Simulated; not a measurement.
# Ag2N2Mn6, r2SCAN +U: a self-consistent calculation at fixed positions

Program: an electronic-structure code (development build), plane waves with its own PAW datasets. The cell is strained, with displaced atoms. It was generated, and needn't be a real material.

## Input

Lengths are in Å, energies in eV and positions fractional. Keys for the starting density, mixing and convergence are left out.

```yaml
crystal:
  lattice:
    - [8.037352, 0.004645, 0.01233]
    - [0.002323, 3.979809, -0.012465]
    - [0.006165, -0.012465, 4.017492]
  atoms:
    - { symbol: Ag, position: [0.00771, 0.985428, 0.995771] }
    - { symbol: Ag, position: [0.501137, 0.99832, 0.012288] }
    - { symbol: "N", position: [0.247972, 0.495847, 0.500285] }
    - { symbol: "N", position: [0.744825, 0.508062, 0.484534] }
    - { symbol: Mn, position: [0.994208, 0.48234, 0.501584] }
    - { symbol: Mn, position: [0.502167, 0.489482, 0.509788] }
    - { symbol: Mn, position: [0.245906, 0.99431, 0.516009] }
    - { symbol: Mn, position: [0.746897, 0.982991, 0.501761] }
    - { symbol: Mn, position: [0.244996, 0.484127, 0.992573] }
    - { symbol: Mn, position: [0.747617, 0.516351, 0.986143] }
kpoints:
  mp_grid: { grid: [3, 5, 5], shift: [0.0, 0.0, 0.5] }
magnetization:
  spin_polarized: false
scf:
  occupations: { method: fermi_dirac, width: 0.0417 }
  lower_state_search: "off"
hamiltonian:
  pseudopotentials: { kind: paw }
  xc: r2scan
  hubbard:
    projectors: all-electron-ortho-atomic
    sites: [{ species: Mn, l: d, u_eff: 2.15 }]
basis:
  ecutwfc: 500
```

## Result

- Free energy: -39381.2129 eV per cell, -3938.1213 eV per atom (its zero depends on the PAW datasets)
- Energy extrapolated to zero smearing: -39381.1960 eV per cell
- Valence electrons: 138
- k-points at the start of the run: 38
- Spin: not polarised

Electrons near each atom are the smooth valence density's integral over a sphere (radii in Å: Ag 1.40, N 1.02, Mn 1.40). The spheres may overlap, only waves up to 11 Å⁻¹ are summed, and the values aren't ionic charges.

| Atom | Electrons |
|---|---|
| Ag 1 | 18.24 |
| Ag 2 | 18.23 |
| N 3 | 5.01 |
| N 4 | 5.07 |
| Mn 5 | 14.62 |
| Mn 6 | 14.68 |
| Mn 7 | 14.70 |
| Mn 8 | 14.75 |
| Mn 9 | 14.66 |
| Mn 10 | 14.66 |

Eigenvalues of the Hubbard occupation matrices (for one spin):

- Mn 5 3d: 0.27 0.52 0.53 0.67 0.94
- Mn 6 3d: 0.28 0.51 0.52 0.67 0.94
- Mn 7 3d: 0.28 0.52 0.54 0.65 0.94
- Mn 8 3d: 0.28 0.53 0.53 0.66 0.93
- Mn 9 3d: 0.30 0.50 0.52 0.67 0.94
- Mn 10 3d: 0.29 0.50 0.51 0.68 0.94

Long-wave Fourier components of the smooth valence density, as the integral over the cell of the density times exp(-iG·r), in electrons:

| h k l | d, Å | Re | Im |
|---|---|---|---|
| 1 0 0 | 8.037 | 0.20 | -0.02 |
| 2 0 0 | 4.019 | -2.02 | -3.69 |
| 0 0 1 | 4.017 | -1.98 | 2.72 |
| 0 1 0 | 3.980 | -1.88 | 1.25 |
| 1 0 1 | 3.598 | 1.15 | -0.31 |
| 1 0 -1 | 3.589 | -0.75 | -2.15 |
| 1 1 0 | 3.568 | -3.39 | -0.65 |
| 1 -1 0 | 3.565 | 3.26 | -1.76 |
| 2 0 1 | 2.846 | 10.5 | -3.62 |
| 2 0 -1 | 2.837 | 10.3 | 0.53 |
| 0 1 -1 | 2.836 | 10.5 | 2.77 |
| 2 1 0 | 2.829 | 10.6 | -3.58 |
| 2 -1 0 | 2.826 | 10.1 | 0.62 |
| 0 1 1 | 2.819 | 10.4 | 0.25 |

This state isn't known to be the ground state. Spin polarisation was switched off, and a magnetic state may lie much lower.
